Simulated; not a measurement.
# Na4N8P4, a composed functional: a self-consistent calculation at fixed positions

Program: an electronic-structure code (development build), plane waves with its own PAW datasets. The cell is a slab in vacuum. It was generated, and needn't be a real material.

## Input

Lengths are in Å, energies in eV and positions fractional. Keys for the starting density, mixing and convergence are left out.

```yaml
crystal:
  lattice:
    - [4.924049, 0.0, 0.0]
    - [-0.001999, -4.920569, 0.0]
    - [0.0, 0.0, 15.573536]
  atoms:
    - { symbol: Na, position: [0.319013, 0.698457, 0.090228] }
    - { symbol: Na, position: [0.823744, 0.193619, 0.305797] }
    - { symbol: Na, position: [0.815649, 0.686282, 0.188027] }
    - { symbol: Na, position: [0.292196, 0.180288, 0.409932] }
    - { symbol: "N", position: [0.055821, 0.315267, 0.143486] }
    - { symbol: "N", position: [0.551035, 0.816271, 0.371832] }
    - { symbol: "N", position: [0.676815, 0.43252, 0.021928] }
    - { symbol: "N", position: [0.196343, 0.925139, 0.248794] }
    - { symbol: "N", position: [0.553472, 0.067242, 0.136711] }
    - { symbol: "N", position: [0.05758, 0.562402, 0.360591] }
    - { symbol: "N", position: [0.957553, 0.935351, 0.032037] }
    - { symbol: "N", position: [0.448614, 0.438089, 0.252501] }
    - { symbol: P, position: [0.82202, 0.199093, 0.079766] }
    - { symbol: P, position: [0.33226, 0.697554, 0.302376] }
    - { symbol: P, position: [0.316625, 0.187009, 0.187572] }
    - { symbol: P, position: [0.825383, 0.672148, 0.418739] }
kpoints:
  mp_grid: { grid: [4, 4, 1], shift: [0.5, 0.0, 0.0] }
magnetization:
  spin_polarized: false
scf:
  occupations: { method: fermi_dirac }
  lower_state_search: "off"
hamiltonian:
  pseudopotentials: { kind: paw }
  xc: { exchange: r2scan, correlation: pbe }
basis:
  ecutwfc: 500
```

## Result

- Free energy: -12072.5756 eV per cell, -754.5360 eV per atom (its zero depends on the PAW datasets)
- Energy extrapolated to zero smearing: -12072.4548 eV per cell
- Valence electrons: 96
- k-points at the start of the run: 8
- Spin: not polarised

Electrons near each atom are the smooth valence density's integral over a sphere (radii in Å: Na 1.40, N 1.02, P 1.39). The spheres may overlap, only waves up to 11 Å⁻¹ are summed, and the values aren't ionic charges.

| Atom | Electrons |
|---|---|
| Na 1 | 8.48 |
| Na 2 | 8.47 |
| Na 3 | 8.51 |
| Na 4 | 8.34 |
| N 5 | 5.46 |
| N 6 | 5.30 |
| N 7 | 4.76 |
| N 8 | 5.44 |
| N 9 | 5.44 |
| N 10 | 5.35 |
| N 11 | 4.77 |
| N 12 | 5.37 |
| P 13 | 7.55 |
| P 14 | 7.84 |
| P 15 | 7.82 |
| P 16 | 6.00 |

Long-wave Fourier components of the smooth valence density, as its integral over the cell times exp(-iG·r), in electrons:

| h k l | d, Å | Re | Im |
|---|---|---|---|
| 0 0 1 | 15.573 | 10.2 | -66.0 |
| 0 0 2 | 7.787 | -10.5 | -3.67 |
| 0 0 3 | 5.191 | 6.62 | -16.8 |
| 1 0 0 | 4.924 | 0.85 | -0.90 |
| 0 1 0 | 4.921 | -0.14 | 0.56 |
| 1 0 1 | 4.695 | -0.98 | 5.19 |
| 1 0 -1 | 4.695 | 3.45 | 5.45 |
| 0 1 1 | 4.692 | -0.74 | 2.59 |
| 0 1 -1 | 4.692 | -1.08 | 2.51 |
| 1 0 2 | 4.162 | 2.03 | 0.58 |
| 1 0 -2 | 4.162 | -2.06 | 0.78 |
| 0 1 2 | 4.160 | 4.27 | 1.46 |
| 0 1 -2 | 4.160 | -3.19 | 0.10 |
| 0 0 4 | 3.893 | -10.6 | -3.49 |

This state isn't known to be the ground state.
